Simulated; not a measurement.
# Lu2O6B2, PBE: a self-consistent calculation at fixed positions

Program: an electronic-structure code (development build), plane waves with its own PAW datasets. The cell is strained, with displaced atoms. It was generated, and needn't be a real material.

## Input

Lengths are in Å, energies in eV and positions fractional. Keys for the starting density, mixing and convergence are left out.

```yaml
crystal:
  lattice:
    - [2.516008, 4.345665, 0.054753]
    - [-2.579509, 4.382327, 0.110829]
    - [-2.619994, 1.578097, 5.611934]
  atoms:
    - { symbol: Lu, position: [0.986686, 0.016084, 0.991642] }
    - { symbol: Lu, position: [0.502212, 0.028744, 0.490354] }
    - { symbol: O, position: [0.955483, 0.788215, 0.742091] }
    - { symbol: O, position: [0.295684, 0.194974, 0.735439] }
    - { symbol: O, position: [0.533555, 0.49519, 0.754882] }
    - { symbol: O, position: [0.015844, 0.226335, 0.24913] }
    - { symbol: O, position: [0.745388, 0.81777, 0.240631] }
    - { symbol: O, position: [0.47591, 0.473561, 0.250782] }
    - { symbol: B, position: [0.240178, 0.496636, 0.753644] }
    - { symbol: B, position: [0.760721, 0.509899, 0.268997] }
kpoints:
  mp_grid: { grid: [4, 5, 3], shift: [0.0, 0.0, 0.0] }
magnetization:
  spin_polarized: false
scf:
  occupations: { method: fermi_dirac }
  lower_state_search: "off"
hamiltonian:
  pseudopotentials: { kind: paw }
  xc: pbe
basis:
  ecutwfc: 420
```

## Result

- Free energy: -33195.1049 eV per cell, -3319.5105 eV per atom (its zero depends on the PAW datasets)
- Energy extrapolated to zero smearing: -33195.1049 eV per cell
- Valence electrons: 92
- k-points at the start of the run: 31
- Spin: not polarised

Electrons near each atom are the smooth valence density's integral over a sphere (radii in Å: Lu 1.40, O 0.95, B 1.15). The spheres may overlap, only waves up to 11 Å⁻¹ are summed, and the values aren't ionic charges.

| Atom | Electrons |
|---|---|
| Lu 1 | 22.83 |
| Lu 2 | 23.11 |
| O 3 | 5.82 |
| O 4 | 5.82 |
| O 5 | 5.81 |
| O 6 | 5.80 |
| O 7 | 5.82 |
| O 8 | 5.80 |
| B 9 | 4.34 |
| B 10 | 4.18 |

Long-wave Fourier components of the smooth valence density, as the integral over the cell of the density times exp(-iG·r), in electrons:

| h k l | d, Å | Re | Im |
|---|---|---|---|
| 0 0 1 | 5.552 | -0.53 | -0.17 |
| 0 1 1 | 4.318 | -1.22 | 1.89 |
| 1 0 0 | 4.230 | -1.66 | 3.40 |
| 1 1 0 | 4.181 | 0.14 | 5.98 |
| 1 1 1 | 3.925 | 30.5 | -2.50 |
| 1 0 -1 | 3.871 | 29.1 | 1.18 |
| 0 1 0 | 3.848 | 30.8 | -6.63 |
| 0 1 2 | 3.092 | 41.3 | -1.15 |
| 1 0 1 | 3.016 | 41.9 | 2.38 |
| 1 1 -1 | 2.957 | 40.7 | -5.02 |
| 0 0 2 | 2.776 | 4.89 | 2.54 |
| 1 1 2 | 2.697 | 0.68 | 2.17 |
| 1 0 -2 | 2.650 | 1.66 | 1.18 |
| 0 1 -1 | 2.614 | 1.09 | 1.71 |

This state isn't known to be the ground state.
